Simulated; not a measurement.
# GdSi2Ru3, PBE: a self-consistent calculation at fixed positions

Program: an electronic-structure code (development build), plane waves with its own PAW datasets. The cell is a known structure type with other elements put in, then strained and with its atoms displaced. It was generated, and needn't be a real material.

## Input

Lengths are in Å, energies in eV and positions fractional. Keys for the starting density, mixing and convergence are left out.

```yaml
crystal:
  lattice:
    - [5.620692, -0.112984, 0.131423]
    - [-2.908193, 5.118194, -0.104813]
    - [0.072351, -0.024857, 3.126076]
  atoms:
    - { symbol: Gd, position: [0.005451, 0.050154, 0.025222] }
    - { symbol: Si, position: [0.298198, 0.694438, 0.050467] }
    - { symbol: Si, position: [0.64218, 0.31308, 0.997233] }
    - { symbol: Ru, position: [0.469949, 0.980755, 0.503136] }
    - { symbol: Ru, position: [0.501554, 0.498053, 0.475496] }
    - { symbol: Ru, position: [0.991516, 0.500427, 0.454657] }
kpoints:
  mp_grid: { grid: [4, 4, 6], shift: [0.5, 0.0, 0.0] }
magnetization:
  spin_polarized: true
scf:
  occupations: { method: methfessel_paxton, width: 0.0228 }
hamiltonian:
  pseudopotentials: { kind: paw }
  xc: pbe
basis:
  ecutwfc: 420
```

## Result

- Free energy: -28240.1703 eV per cell, -4706.6951 eV per atom (its zero depends on the PAW datasets)
- Energy extrapolated to zero smearing: -28240.1703 eV per cell
- Valence electrons: 74
- k-points at the start of the run: 48
- Spin: collinear
- Total spin moment of the cell: about 7.1 μB

Electrons near each atom are the smooth valence density's integral over a sphere (radii in Å: Gd 1.40, Si 1.40, Ru 1.40). The spheres may overlap, only waves up to 11 Å⁻¹ are summed, and the values aren't ionic charges. The spin moments are the program's own, from other spheres that don't overlap.

| Atom | Electrons | Spin moment, μB |
|---|---|---|
| Gd 1 | 15.79 | 6.95 |
| Si 2 | 5.66 | 0.00 |
| Si 3 | 4.80 | -0.01 |
| Ru 4 | 15.96 | 0.05 |
| Ru 5 | 15.55 | -0.03 |
| Ru 6 | 15.99 | -0.02 |

Long-wave Fourier components of the smooth valence density, as its integral over the cell times exp(-iG·r), in electrons:

| h k l | d, Å | Re | Im |
|---|---|---|---|
| 0 1 0 | 5.058 | -1.62 | -2.94 |
| 1 -1 0 | 4.991 | -2.66 | 1.34 |
| 1 0 0 | 4.829 | -1.03 | -2.58 |
| 0 0 1 | 3.123 | -16.6 | -6.41 |
| 1 -2 0 | 2.942 | 0.70 | 7.71 |
| 1 1 0 | 2.842 | 2.17 | -6.35 |
| 2 -1 0 | 2.807 | 1.64 | 4.75 |
| 1 -1 1 | 2.707 | 17.0 | 3.40 |
| 0 1 -1 | 2.675 | 16.7 | -6.54 |
| 1 0 1 | 2.663 | 17.0 | -1.97 |
| 0 1 1 | 2.641 | 16.0 | -1.14 |
| 1 -1 -1 | 2.592 | 15.5 | 3.68 |
| 1 0 -1 | 2.584 | 16.8 | 3.30 |
| 0 2 0 | 2.529 | 30.2 | -2.95 |

This state isn't known to be the ground state.
